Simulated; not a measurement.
# Cs2YCl5Na, PBE: a self-consistent calculation at fixed positions

Program: an electronic-structure code (development build), plane waves with its own PAW datasets. The cell is a crystal's, with a point defect. It was generated, and needn't be a real material.

## Input

Lengths are in Å, energies in eV and positions fractional. Keys for the starting density, mixing and convergence are left out.

```yaml
crystal:
  lattice:
    - [0.021258, 5.44171, 5.449559]
    - [5.408486, 0.012411, 5.458406]
    - [5.424592, 5.466663, -0.003695]
  atoms:
    - { symbol: Cs, position: [0.257923, 0.245648, 0.248707] }
    - { symbol: Cs, position: [0.751334, 0.738816, 0.760281] }
    - { symbol: "Y", position: [0.998076, 0.000694, 0.000781] }
    - { symbol: Cl, position: [0.754435, 0.243301, 0.246454] }
    - { symbol: Cl, position: [0.236494, 0.767306, 0.238351] }
    - { symbol: Cl, position: [0.245417, 0.760368, 0.746372] }
    - { symbol: Cl, position: [0.754234, 0.243606, 0.757058] }
    - { symbol: Cl, position: [0.241221, 0.25014, 0.751695] }
    - { symbol: Na, position: [0.514086, 0.493055, 0.497767] }
kpoints:
  mp_grid: { grid: [3, 3, 3], shift: [0.5, 0.0, 0.5] }
magnetization:
  spin_polarized: false
scf:
  occupations: { method: fermi_dirac }
  lower_state_search: "off"
hamiltonian:
  pseudopotentials: { kind: paw }
  xc: pbe
basis:
  ecutwfc: 420
```

## Result

- Free energy: -22091.2525 eV per cell, -2454.5836 eV per atom (its zero depends on the PAW datasets)
- Energy extrapolated to zero smearing: -22091.2006 eV per cell
- Valence electrons: 73
- k-points at the start of the run: 14
- Spin: not polarised

Electrons near each atom are the smooth valence density's integral over a sphere (radii in Å: Cs 1.40, Y 1.40, Cl 1.28, Na 1.40). The spheres may overlap, only waves up to 11 Å⁻¹ are summed, and the values aren't ionic charges.

| Atom | Electrons |
|---|---|
| Cs 1 | 6.67 |
| Cs 2 | 6.67 |
| Y 3 | 8.78 |
| Cl 4 | 6.24 |
| Cl 5 | 6.24 |
| Cl 6 | 6.23 |
| Cl 7 | 6.24 |
| Cl 8 | 6.23 |
| Na 9 | 8.23 |

Long-wave Fourier components of the smooth valence density, as its integral over the cell times exp(-iG·r), in electrons:

| h k l | d, Å | Re | Im |
|---|---|---|---|
| 0 0 1 | 6.295 | 1.94 | 5.90 |
| 1 1 1 | 6.289 | 1.81 | -5.73 |
| 0 1 0 | 6.270 | 1.94 | -6.47 |
| 1 0 0 | 6.256 | 1.78 | -5.18 |
| 1 1 0 | 5.456 | 21.1 | -1.01 |
| 1 0 1 | 5.448 | 9.73 | 0.19 |
| 0 1 1 | 5.406 | 9.65 | -0.30 |
| 0 1 -1 | 3.860 | 18.0 | 1.02 |
| 2 1 1 | 3.851 | 17.9 | -1.82 |
| 1 1 2 | 3.851 | 8.67 | -0.86 |
| 1 2 1 | 3.842 | 17.9 | 0.01 |
| 1 0 -1 | 3.838 | 17.8 | -0.59 |
| 1 -1 0 | 3.824 | 8.63 | -1.98 |
| 1 0 2 | 3.291 | -3.26 | 4.33 |

This state isn't known to be the ground state.
